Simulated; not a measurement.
# Lu4Ba3O9, r2SCAN: a self-consistent calculation at fixed positions

Program: an electronic-structure code (development build), plane waves with its own PAW datasets. The cell matches entry 2002320 of the Crystallography Open Database, at 1.036 times its volume per atom.

## Input

Lengths are in Å, energies in eV and positions fractional. Keys for the starting density, mixing and convergence are left out.

```yaml
crystal:
  lattice:
    - [3.050747, 5.284046, 0.0]
    - [-3.050747, 5.284046, 0.0]
    - [0.0, -3.522697, 8.348828]
  atoms:
    - { symbol: Lu, position: [0.4373, 0.4373, 0.3119] }
    - { symbol: Ba, position: [0.0, 0.0, 0.0] }
    - { symbol: Lu, position: [0.868, 0.868, 0.604] }
    - { symbol: Ba, position: [0.1747, 0.1747, 0.5241] }
    - { symbol: Lu, position: [0.7331, 0.7331, 0.1993] }
    - { symbol: Lu, position: [0.3178, 0.3178, 0.9534] }
    - { symbol: Ba, position: [0.5868, 0.5868, 0.7604] }
    - { symbol: O, position: [0.146, 0.032, 0.771] }
    - { symbol: O, position: [0.593, 0.146, 0.771] }
    - { symbol: O, position: [0.032, 0.593, 0.771] }
    - { symbol: O, position: [0.112, 0.592, 0.417] }
    - { symbol: O, position: [0.713, 0.112, 0.417] }
    - { symbol: O, position: [0.592, 0.713, 0.417] }
    - { symbol: O, position: [0.056, 0.476, 0.108] }
    - { symbol: O, position: [0.576, 0.056, 0.108] }
    - { symbol: O, position: [0.476, 0.576, 0.108] }
kpoints:
  mp_grid: { grid: [4, 4, 2], shift: [0.5, 0.5, 0.0] }
magnetization:
  spin_polarized: false
scf:
  occupations: { method: gaussian, width: 0.0191 }
  lower_state_search: "off"
hamiltonian:
  pseudopotentials: { kind: paw }
  xc: r2scan
basis:
  ecutwfc: 500
```

## Result

- Free energy: -82015.9185 eV per cell, -5125.9949 eV per atom (its zero depends on the PAW datasets)
- Energy extrapolated to zero smearing: -82015.9185 eV per cell
- Valence electrons: 184
- k-points at the start of the run: 16
- Spin: not polarised

Electrons near each atom are the smooth valence density's integral over a sphere (radii in Å: Lu 1.40, Ba 1.40, O 0.95). The spheres may overlap, only waves up to 11 Å⁻¹ are summed, and the values aren't ionic charges.

| Atom | Electrons |
|---|---|
| Lu 1 | 23.20 |
| Ba 2 | 7.42 |
| Lu 3 | 23.06 |
| Ba 4 | 7.39 |
| Lu 5 | 23.37 |
| Lu 6 | 23.23 |
| Ba 7 | 7.36 |
| O 8 | 5.69 |
| O 9 | 5.69 |
| O 10 | 5.69 |
| O 11 | 5.71 |
| O 12 | 5.71 |
| O 13 | 5.71 |
| O 14 | 5.78 |
| O 15 | 5.78 |
| O 16 | 5.78 |

Long-wave Fourier components of the smooth valence density, as its integral over the cell times exp(-iG·r), in electrons:

| h k l | d, Å | Re | Im |
|---|---|---|---|
| 0 0 1 | 8.349 | 3.64 | -15.6 |
| 0 1 0 | 5.170 | -15.2 | 9.13 |
| 1 1 -1 | 5.170 | -15.2 | -9.13 |
| 1 0 0 | 5.170 | -15.2 | 9.13 |
| 0 1 -1 | 4.868 | -22.8 | -49.8 |
| 1 1 0 | 4.868 | -22.8 | 49.8 |
| 1 0 -1 | 4.868 | -22.8 | -49.8 |
| 0 0 2 | 4.174 | -7.15 | -4.58 |
| 1 1 -2 | 4.038 | -0.89 | -9.11 |
| 0 1 1 | 4.038 | -0.89 | 9.11 |
| 1 0 1 | 4.038 | -0.89 | 9.11 |
| 0 1 -2 | 3.635 | -18.4 | 1.88 |
| 1 0 -2 | 3.635 | -18.4 | 1.88 |
| 1 1 1 | 3.635 | -18.4 | -1.88 |

This state isn't known to be the ground state.
